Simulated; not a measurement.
# AuTm2Si4Al6, r2SCAN: a self-consistent calculation at fixed positions

Program: an electronic-structure code (development build), plane waves with its own PAW datasets. The cell is a known structure type with other elements put in, at an estimated volume. It was generated, and needn't be a real material.

## Input

Lengths are in Å, energies in eV and positions fractional. Keys for the starting density, mixing and convergence are left out.

```yaml
crystal:
  lattice:
    - [2.052896, 3.55572, 0.0]
    - [-2.052896, 3.55572, 0.0]
    - [0.0, -2.37048, 16.504821]
  atoms:
    - { symbol: Au, position: [0.0, 0.0, 0.0] }
    - { symbol: Tm, position: [0.43416, 0.43426, 0.30258] }
    - { symbol: Tm, position: [0.56584, 0.56574, 0.69742] }
    - { symbol: Si, position: [0.13521, 0.13521, 0.40563] }
    - { symbol: Si, position: [0.86479, 0.86479, 0.59437] }
    - { symbol: Al, position: [0.68281, 0.68271, 0.04833] }
    - { symbol: Al, position: [0.31719, 0.31729, 0.95167] }
    - { symbol: Al, position: [0.81467, 0.81457, 0.44391] }
    - { symbol: Al, position: [0.18533, 0.18543, 0.55609] }
    - { symbol: Si, position: [0.73393, 0.73383, 0.20169] }
    - { symbol: Si, position: [0.26607, 0.26617, 0.79831] }
    - { symbol: Al, position: [0.05152, 0.05152, 0.15456] }
    - { symbol: Al, position: [0.94848, 0.94848, 0.84544] }
kpoints:
  mp_grid: { grid: [5, 5, 1], shift: [0.0, 0.0, 0.0] }
magnetization:
  spin_polarized: false
scf:
  occupations: { method: fermi_dirac }
  lower_state_search: standard
hamiltonian:
  pseudopotentials: { kind: paw }
  xc: r2scan
basis:
  ecutwfc: 500
```

## Result

- Free energy: -44811.5278 eV per cell, -3447.0406 eV per atom (its zero depends on the PAW datasets)
- Energy extrapolated to zero smearing: -44811.1903 eV per cell
- Valence electrons: 99
- k-points at the start of the run: 13
- Spin: not polarised

Electrons near each atom are the smooth valence density's integral over a sphere (radii in Å: Au 1.40, Tm 1.40, Si 1.40, Al 1.40). The spheres may overlap, only waves up to 11 Å⁻¹ are summed, and the values aren't ionic charges.

| Atom | Electrons |
|---|---|
| Au 1 | 18.44 |
| Tm 2 | 20.91 |
| Tm 3 | 20.91 |
| Si 4 | 3.64 |
| Si 5 | 3.64 |
| Al 6 | 2.44 |
| Al 7 | 2.44 |
| Al 8 | 2.29 |
| Al 9 | 2.29 |
| Si 10 | 3.57 |
| Si 11 | 3.57 |
| Al 12 | 2.24 |
| Al 13 | 2.24 |

Long-wave Fourier components of the smooth valence density, as its integral over the cell times exp(-iG·r), in electrons:

| h k l | d, Å | Re | Im |
|---|---|---|---|
| 0 0 1 | 16.505 | 3.20 | 0.00 |
| 0 0 2 | 8.252 | -13.5 | 0.00 |
| 0 0 3 | 5.502 | 43.5 | 0.00 |
| 0 0 4 | 4.126 | 21.5 | 0.00 |
| 0 1 0 | 3.547 | -14.6 | 0.00 |
| 1 0 0 | 3.547 | -14.6 | 0.00 |
| 1 1 -1 | 3.547 | -14.6 | 0.00 |
| 0 1 -1 | 3.520 | 31.8 | 0.00 |
| 1 0 -1 | 3.520 | 31.8 | 0.00 |
| 1 1 0 | 3.520 | 31.8 | 0.00 |
| 0 1 1 | 3.417 | 10.2 | 0.00 |
| 1 0 1 | 3.417 | 10.2 | 0.00 |
| 1 1 -2 | 3.417 | 10.2 | 0.00 |
| 0 1 -2 | 3.346 | 25.9 | 0.00 |

This state isn't known to be the ground state.
